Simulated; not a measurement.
# Si2Ir2Ho, a composed functional: a self-consistent calculation at fixed positions

Program: an electronic-structure code (development build), plane waves with its own PAW datasets. The cell is disordered. It was generated, and needn't be a real material.

## Input

Lengths are in Å, energies in eV and positions fractional. Keys for the starting density, mixing and convergence are left out.

```yaml
crystal:
  lattice:
    - [4.10995, 0.211222, 0.827275]
    - [0.460113, 4.797303, -0.568827]
    - [0.269168, 0.226963, 4.494521]
  atoms:
    - { symbol: Si, position: [0.230759, 0.405815, 0.014067] }
    - { symbol: Si, position: [0.125824, 0.950016, 0.484183] }
    - { symbol: Ir, position: [0.426399, 0.852766, 0.94347] }
    - { symbol: Ir, position: [0.968885, 0.543678, 0.647541] }
    - { symbol: Ho, position: [0.616483, 0.234836, 0.357654] }
kpoints:
  mp_grid: { grid: [5, 4, 4], shift: [0.5, 0.0, 0.5] }
magnetization:
  spin_polarized: false
scf:
  occupations: { method: cold, width: 0.0277 }
  lower_state_search: "off"
hamiltonian:
  pseudopotentials: { kind: paw }
  xc: { exchange: { pbe: 0.58, rpbe: 0.42 }, correlation: pbe }
basis:
  ecutwfc: 420
```

## Result

- Free energy: -36478.1395 eV per cell, -7295.6279 eV per atom (its zero depends on the PAW datasets)
- Energy extrapolated to zero smearing: -36478.1403 eV per cell
- Valence electrons: 63
- k-points at the start of the run: 40
- Spin: not polarised

Electrons near each atom are the smooth valence density's integral over a sphere (radii in Å: Si 1.40, Ir 1.40, Ho 1.40). The spheres may overlap, only waves up to 11 Å⁻¹ are summed, and the values aren't ionic charges.

| Atom | Electrons |
|---|---|
| Si 1 | 3.72 |
| Si 2 | 3.79 |
| Ir 3 | 16.05 |
| Ir 4 | 16.25 |
| Ho 5 | 19.33 |

Long-wave Fourier components of the smooth valence density, as its integral over the cell times exp(-iG·r), in electrons:

| h k l | d, Å | Re | Im |
|---|---|---|---|
| 0 1 0 | 4.796 | -2.96 | -3.18 |
| 0 0 1 | 4.336 | -6.01 | 1.53 |
| 1 0 0 | 4.016 | -9.26 | 4.18 |
| 1 0 1 | 3.440 | -2.55 | 1.21 |
| 0 1 -1 | 3.382 | 26.1 | 21.8 |
| 1 1 0 | 3.317 | -3.95 | 2.25 |
| 0 1 1 | 3.073 | -6.95 | 6.83 |
| 1 -1 0 | 2.886 | -26.0 | -9.04 |
| 1 1 1 | 2.855 | 8.59 | -28.9 |
| 1 -1 1 | 2.739 | -1.77 | 10.9 |
| 1 0 -1 | 2.618 | -13.2 | -21.1 |
| 1 1 -1 | 2.458 | -11.1 | -0.76 |
| 0 2 0 | 2.398 | -6.29 | 1.80 |
| 1 2 0 | 2.199 | 20.0 | -12.6 |

This state isn't known to be the ground state.
